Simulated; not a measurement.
# Ca4Cd2As4, PBE: a self-consistent calculation at fixed positions

Program: an electronic-structure code (development build), plane waves with its own PAW datasets. The cell is strained, with displaced atoms. It was generated, and needn't be a real material.

## Input

Lengths are in Å, energies in eV and positions fractional. Keys for the starting density, mixing and convergence are left out.

```yaml
crystal:
  lattice:
    - [4.396978, -0.014293, -0.014133]
    - [2.225818, -8.36331, 0.05354]
    - [0.023385, 0.052445, -7.324082]
  atoms:
    - { symbol: Ca, position: [0.269469, 0.397315, 0.431266] }
    - { symbol: Ca, position: [0.696946, 0.604157, 0.910115] }
    - { symbol: Ca, position: [0.510198, 0.051983, 0.766835] }
    - { symbol: Ca, position: [0.525633, 0.928338, 0.257487] }
    - { symbol: Cd, position: [0.111553, 0.802681, 0.601133] }
    - { symbol: Cd, position: [0.889665, 0.205435, 0.101504] }
    - { symbol: As, position: [0.102825, 0.911605, 0.994908] }
    - { symbol: As, position: [0.020981, 0.146718, 0.47187] }
    - { symbol: As, position: [0.295819, 0.353302, 0.96361] }
    - { symbol: As, position: [0.720981, 0.628174, 0.534023] }
kpoints:
  mp_grid: { grid: [4, 2, 3], shift: [0.0, 0.5, 0.5] }
magnetization:
  spin_polarized: false
scf:
  occupations: { method: fermi_dirac }
  lower_state_search: "off"
hamiltonian:
  pseudopotentials: { kind: paw }
  xc: pbe
basis:
  ecutwfc: 420
```

## Result

- Free energy: -43208.9978 eV per cell, -4320.8998 eV per atom (its zero depends on the PAW datasets)
- Energy extrapolated to zero smearing: -43208.9974 eV per cell
- Valence electrons: 140
- k-points at the start of the run: 12
- Spin: not polarised

Electrons near each atom are the smooth valence density's integral over a sphere (radii in Å: Ca 1.40, Cd 1.40, As 1.40). The spheres may overlap, only waves up to 11 Å⁻¹ are summed, and the values aren't ionic charges.

| Atom | Electrons |
|---|---|
| Ca 1 | 8.43 |
| Ca 2 | 8.41 |
| Ca 3 | 8.47 |
| Ca 4 | 8.47 |
| Cd 5 | 18.75 |
| Cd 6 | 18.83 |
| As 7 | 14.16 |
| As 8 | 14.07 |
| As 9 | 14.05 |
| As 10 | 14.13 |

Long-wave Fourier components of the smooth valence density, as its integral over the cell times exp(-iG·r), in electrons:

| h k l | d, Å | Re | Im |
|---|---|---|---|
| 0 1 0 | 8.355 | 15.9 | -4.16 |
| 0 0 1 | 7.323 | 0.12 | 5.10 |
| 0 1 -1 | 5.547 | 24.9 | -16.3 |
| 0 1 1 | 5.468 | -15.3 | -25.7 |
| 1 1 0 | 4.259 | 11.8 | -12.5 |
| 1 0 0 | 4.245 | 23.6 | -7.57 |
| 0 2 0 | 4.178 | -14.1 | 1.30 |
| 1 0 1 | 3.689 | 1.55 | -4.29 |
| 1 1 1 | 3.686 | -3.85 | 0.97 |
| 1 1 -1 | 3.678 | 16.4 | 6.65 |
| 0 0 2 | 3.662 | 45.6 | -11.1 |
| 1 0 -1 | 3.657 | -10.7 | 3.31 |
| 0 2 -1 | 3.651 | 2.69 | 15.7 |
| 0 2 1 | 3.606 | 7.32 | 18.9 |

This state isn't known to be the ground state.
